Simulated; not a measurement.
# Cl6Rb2Pt, PBE: a self-consistent calculation at fixed positions

Program: an electronic-structure code (development build), plane waves with its own PAW datasets. The cell is a crystal's, with a point defect. It was generated, and needn't be a real material.

## Input

Lengths are in Å, energies in eV and positions fractional. Keys for the starting density, mixing and convergence are left out.

```yaml
crystal:
  lattice:
    - [0.153524, 5.005893, 5.119651]
    - [4.598207, 0.329003, 4.944173]
    - [4.978954, 5.211161, -0.051744]
  atoms:
    - { symbol: Cl, position: [0.075469, 0.961936, 0.981867] }
    - { symbol: Rb, position: [0.240114, 0.209488, 0.272822] }
    - { symbol: Rb, position: [0.785731, 0.750431, 0.727966] }
    - { symbol: Cl, position: [0.740929, 0.245067, 0.293839] }
    - { symbol: Cl, position: [0.232914, 0.685952, 0.320419] }
    - { symbol: Pt, position: [0.324291, 0.710001, 0.730011] }
    - { symbol: Cl, position: [0.764562, 0.226732, 0.74087] }
    - { symbol: Cl, position: [0.248479, 0.245443, 0.709734] }
    - { symbol: Cl, position: [0.700808, 0.821699, 0.205717] }
kpoints:
  mp_grid: { grid: [3, 4, 3], shift: [0.0, 0.5, 0.5] }
magnetization:
  spin_polarized: false
scf:
  occupations: { method: fermi_dirac }
  lower_state_search: "off"
hamiltonian:
  pseudopotentials: { kind: paw }
  xc: pbe
basis:
  ecutwfc: 420
```

## Result

- Free energy: -25537.2844 eV per cell, -2837.4760 eV per atom (its zero depends on the PAW datasets)
- Energy extrapolated to zero smearing: -25537.1464 eV per cell
- Valence electrons: 78
- k-points at the start of the run: 18
- Spin: not polarised

Electrons near each atom are the smooth valence density's integral over a sphere (radii in Å: Cl 1.28, Rb 1.40, Pt 1.40). The spheres may overlap, only waves up to 11 Å⁻¹ are summed, and the values aren't ionic charges.

| Atom | Electrons |
|---|---|
| Cl 1 | 6.06 |
| Rb 2 | 7.49 |
| Rb 3 | 7.48 |
| Cl 4 | 6.08 |
| Cl 5 | 6.08 |
| Pt 6 | 16.59 |
| Cl 7 | 6.08 |
| Cl 8 | 6.09 |
| Cl 9 | 6.12 |

Long-wave Fourier components of the smooth valence density, as its integral over the cell times exp(-iG·r), in electrons:

| h k l | d, Å | Re | Im |
|---|---|---|---|
| 0 0 1 | 5.909 | -2.60 | 10.9 |
| 1 1 1 | 5.818 | 4.70 | 9.17 |
| 1 0 0 | 5.563 | -0.88 | -10.6 |
| 0 1 0 | 5.306 | 4.68 | 9.52 |
| 1 1 0 | 5.052 | 11.9 | -0.92 |
| 1 0 1 | 4.920 | 10.4 | -0.46 |
| 0 1 1 | 4.686 | -5.54 | -2.32 |
| 1 1 2 | 3.599 | -2.78 | 6.82 |
| 2 1 1 | 3.576 | 11.4 | -13.8 |
| 1 0 -1 | 3.522 | -2.08 | 4.86 |
| 0 1 -1 | 3.475 | 15.2 | 4.73 |
| 1 2 1 | 3.355 | -3.09 | 3.61 |
| 1 -1 0 | 3.219 | -1.94 | 7.78 |
| 1 1 -1 | 3.070 | -1.85 | -9.33 |

This state isn't known to be the ground state.
